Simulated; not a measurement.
# Cu2Ir4S8, LDA: a self-consistent calculation at fixed positions

Program: an electronic-structure code (development build), plane waves with its own PAW datasets. The cell is a crystal's, with a point defect. It was generated, and needn't be a real material.

## Input

Lengths are in Å, energies in eV and positions fractional. Keys for the starting density, mixing and convergence are left out.

```yaml
crystal:
  lattice:
    - [-0.002886, 5.065938, 5.048382]
    - [5.041643, 0.002202, 5.043293]
    - [5.052566, 5.071773, -0.008721]
  atoms:
    - { symbol: Cu, position: [0.955424, 0.001169, 0.99507] }
    - { symbol: Cu, position: [0.231513, 0.265996, 0.259004] }
    - { symbol: Ir, position: [0.621174, 0.642127, 0.574662] }
    - { symbol: Ir, position: [0.129352, 0.648614, 0.601532] }
    - { symbol: S, position: [0.628096, 0.653836, 0.123082] }
    - { symbol: Ir, position: [0.662262, 0.102485, 0.631588] }
    - { symbol: S, position: [0.410696, 0.423398, 0.34367] }
    - { symbol: S, position: [0.433853, 0.86547, 0.822637] }
    - { symbol: Ir, position: [0.390276, 0.371326, 0.83815] }
    - { symbol: S, position: [0.874107, 0.436129, 0.836274] }
    - { symbol: S, position: [0.79506, 0.394383, 0.397329] }
    - { symbol: S, position: [0.860355, 0.841563, 0.86036] }
    - { symbol: S, position: [0.407161, 0.855695, 0.371324] }
    - { symbol: S, position: [0.884038, 0.868414, 0.396397] }
kpoints:
  mp_grid: { grid: [3, 3, 3], shift: [0.5, 0.0, 0.5] }
magnetization:
  spin_polarized: false
scf:
  occupations: { method: gaussian, width: 0.2368 }
  lower_state_search: "off"
hamiltonian:
  pseudopotentials: { kind: paw }
  xc: lda
basis:
  ecutwfc: 420
```

## Result

- Free energy: -66718.0298 eV per cell, -4765.5736 eV per atom (its zero depends on the PAW datasets)
- Energy extrapolated to zero smearing: -66717.9031 eV per cell
- Valence electrons: 154
- k-points at the start of the run: 14
- Spin: not polarised

Electrons near each atom are the smooth valence density's integral over a sphere (radii in Å: Cu 1.40, Ir 1.40, S 1.32). The spheres may overlap, only waves up to 11 Å⁻¹ are summed, and the values aren't ionic charges.

| Atom | Electrons |
|---|---|
| Cu 1 | 18.37 |
| Cu 2 | 18.44 |
| Ir 3 | 16.47 |
| Ir 4 | 16.26 |
| S 5 | 5.56 |
| Ir 6 | 16.47 |
| S 7 | 5.30 |
| S 8 | 5.32 |
| Ir 9 | 16.01 |
| S 10 | 5.26 |
| S 11 | 5.78 |
| S 12 | 5.80 |
| S 13 | 5.69 |
| S 14 | 5.53 |

Long-wave Fourier components of the smooth valence density, as its integral over the cell times exp(-iG·r), in electrons:

| h k l | d, Å | Re | Im |
|---|---|---|---|
| 0 0 1 | 5.847 | -12.9 | 17.1 |
| 1 0 0 | 5.838 | -4.86 | 1.05 |
| 1 1 1 | 5.834 | -13.0 | 14.8 |
| 0 1 0 | 5.830 | -3.61 | -2.21 |
| 1 0 1 | 5.068 | -0.12 | -13.5 |
| 1 1 0 | 5.050 | 1.40 | 23.2 |
| 0 1 1 | 5.048 | 4.16 | -16.0 |
| 1 1 2 | 3.579 | 33.0 | -5.48 |
| 0 1 -1 | 3.579 | 30.3 | -9.46 |
| 2 1 1 | 3.576 | 29.7 | 0.55 |
| 1 0 -1 | 3.575 | 31.5 | 3.91 |
| 1 -1 0 | 3.574 | 32.1 | 10.1 |
| 1 2 1 | 3.566 | 31.4 | 1.56 |
| 1 0 2 | 3.057 | 27.8 | 24.1 |

This state isn't known to be the ground state.
